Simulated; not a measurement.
# Si6Ni6Y3, BLYP: a self-consistent calculation at fixed positions

Program: an electronic-structure code (development build), plane waves with its own PAW datasets. The cell is a slab in vacuum. It was generated, and needn't be a real material.

## Input

Lengths are in Å, energies in eV and positions fractional. Keys for the starting density, mixing and convergence are left out.

```yaml
crystal:
  lattice:
    - [5.596483, 0.0, 0.0]
    - [1.34085, 3.818973, 0.0]
    - [0.0, 0.0, 27.71739498]
  atoms:
    - { symbol: Si, position: [0.254803, 0.375456, 0.30666663] }
    - { symbol: Si, position: [0.571278, 0.26283, 0.44143876] }
    - { symbol: Si, position: [0.866096, 0.133539, 0.57715208] }
    - { symbol: Si, position: [0.842638, 0.591361, 0.34511834] }
    - { symbol: Si, position: [0.112456, 0.471966, 0.47914619] }
    - { symbol: Si, position: [0.426507, 0.381994, 0.60950135] }
    - { symbol: Ni, position: [0.786194, 0.657184, 0.42190877] }
    - { symbol: Ni, position: [0.109424, 0.532428, 0.56104579] }
    - { symbol: Ni, position: [0.388321, 0.421213, 0.69333337] }
    - { symbol: Ni, position: [0.614894, 0.206021, 0.36031458] }
    - { symbol: Ni, position: [0.925114, 0.101744, 0.49107638] }
    - { symbol: Ni, position: [0.204235, 0.998203, 0.62473006] }
    - { symbol: "Y", position: [0.196841, 0.930021, 0.39374711] }
    - { symbol: "Y", position: [0.525781, 0.810109, 0.52451974] }
    - { symbol: "Y", position: [0.819645, 0.673054, 0.65569496] }
kpoints:
  mp_grid: { grid: [4, 5, 1], shift: [0.0, 0.5, 0.0] }
magnetization:
  spin_polarized: false
scf:
  occupations: { method: fermi_dirac, width: 0.1052 }
  lower_state_search: "off"
hamiltonian:
  pseudopotentials: { kind: paw }
  xc: blyp
efield:
  axis: 3
  dipole_correction: true
  amplitude: -0.128
basis:
  ecutwfc: 420
```

## Result

- Free energy: -50515.1511 eV per cell, -3367.6767 eV per atom (its zero depends on the PAW datasets)
- Energy extrapolated to zero smearing: -50514.9304 eV per cell
- Valence electrons: 165
- k-points at the start of the run: 11
- Spin: not polarised

Electrons near each atom are the smooth valence density's integral over a sphere (radii in Å: Si 1.40, Ni 1.38, Y 1.40). The spheres may overlap, only waves up to 11 Å⁻¹ are summed, and the values aren't ionic charges.

| Atom | Electrons |
|---|---|
| Si 1 | 3.02 |
| Si 2 | 3.64 |
| Si 3 | 3.68 |
| Si 4 | 3.52 |
| Si 5 | 3.78 |
| Si 6 | 3.75 |
| Ni 7 | 18.02 |
| Ni 8 | 18.02 |
| Ni 9 | 17.26 |
| Ni 10 | 17.81 |
| Ni 11 | 18.01 |
| Ni 12 | 17.80 |
| Y 13 | 8.87 |
| Y 14 | 8.88 |
| Y 15 | 8.80 |

Long-wave Fourier components of the smooth valence density, as the integral over the cell of the density times exp(-iG·r), in electrons:

| h k l | d, Å | Re | Im |
|---|---|---|---|
| 0 0 1 | 27.717 | -124 | 12.4 |
| 0 0 2 | 13.859 | 37.2 | -7.56 |
| 0 0 3 | 9.239 | 24.6 | -8.30 |
| 0 0 4 | 6.929 | -29.9 | 13.7 |
| 0 0 5 | 5.543 | 4.44 | 0.16 |
| 1 0 0 | 5.280 | 9.18 | -1.72 |
| 1 0 1 | 5.187 | 12.4 | -1.93 |
| 1 0 -1 | 5.187 | -46.1 | -5.64 |
| 1 0 2 | 4.934 | -10.6 | 2.93 |
| 1 0 -2 | 4.934 | 68.4 | 22.0 |
| 0 0 6 | 4.620 | 12.2 | -17.3 |
| 1 0 3 | 4.585 | 2.28 | 3.42 |
| 1 0 -3 | 4.585 | -56.0 | -28.0 |
| 1 0 4 | 4.200 | -3.66 | -3.89 |

This state isn't known to be the ground state. Spin polarisation was switched off, and a magnetic state may lie much lower.
